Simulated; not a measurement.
# CoBr2, HSE06: a self-consistent calculation at fixed positions

Program: an electronic-structure code (development build), plane waves with its own PAW datasets. The cell is a known structure type with other elements put in, at an estimated volume. It was generated, and needn't be a real material.

## Input

Lengths are in Å, energies in eV and positions fractional. Keys for the starting density, mixing and convergence are left out.

```yaml
crystal:
  lattice:
    - [3.703085, 0.0, 0.0]
    - [-1.851543, 3.206969, 0.0]
    - [0.0, 0.0, 6.084334]
  atoms:
    - { symbol: Co, position: [0.0, 0.0, 0.0] }
    - { symbol: Br, position: [0.33333, 0.66667, 0.25] }
    - { symbol: Br, position: [0.66667, 0.33333, 0.75] }
kpoints:
  mp_grid: { grid: [4, 4, 2], shift: [0, 0, 0] }
magnetization:
  spin_polarized: false
scf:
  occupations: { method: methfessel_paxton, width: 0.0186 }
hamiltonian:
  pseudopotentials: { kind: paw }
  xc: hse06
basis:
  ecutwfc: 420
```

## Result

The hybrid ran on the mesh above. Its free energy and density were then corrected to a 6×6×3 mesh, by adding the change that a PBE run showed between the two meshes.

- Free energy: -10694.2233 eV per cell, -3564.7411 eV per atom (its zero depends on the PAW datasets)
- Valence electrons: 31
- k-points at the start of the run: 8
- Spin: not polarised

Electrons near each atom are the smooth valence density's integral over a sphere (radii in Å: Co 1.39, Br 1.40). The spheres may overlap, only waves up to 11 Å⁻¹ are summed, and the values aren't ionic charges.

| Atom | Electrons |
|---|---|
| Co 1 | 16.16 |
| Br 2 | 6.05 |
| Br 3 | 6.05 |

Long-wave Fourier components of the smooth valence density, as its integral over the cell times exp(-iG·r), in electrons:

| h k l | d, Å | Re | Im |
|---|---|---|---|
| 0 0 1 | 6.084 | 15.5 | 0.00 |
| 0 1 0 | 3.207 | 9.74 | 0.00 |
| 1 -1 0 | 3.207 | 9.74 | 0.00 |
| 1 0 0 | 3.207 | 9.74 | 0.00 |
| 0 0 2 | 3.042 | 6.83 | 0.00 |
| 0 1 1 | 2.837 | 16.5 | 0.00 |
| 0 1 -1 | 2.837 | 7.78 | 0.00 |
| 1 0 1 | 2.837 | 7.78 | 0.00 |
| 1 0 -1 | 2.837 | 16.5 | 0.00 |
| 1 -1 1 | 2.837 | 16.5 | 0.00 |
| 1 -1 -1 | 2.837 | 7.78 | 0.00 |
| 0 1 2 | 2.207 | 11.6 | 0.00 |
| 0 1 -2 | 2.207 | 11.6 | 0.00 |
| 1 -1 2 | 2.207 | 11.6 | 0.00 |

This state isn't known to be the ground state.
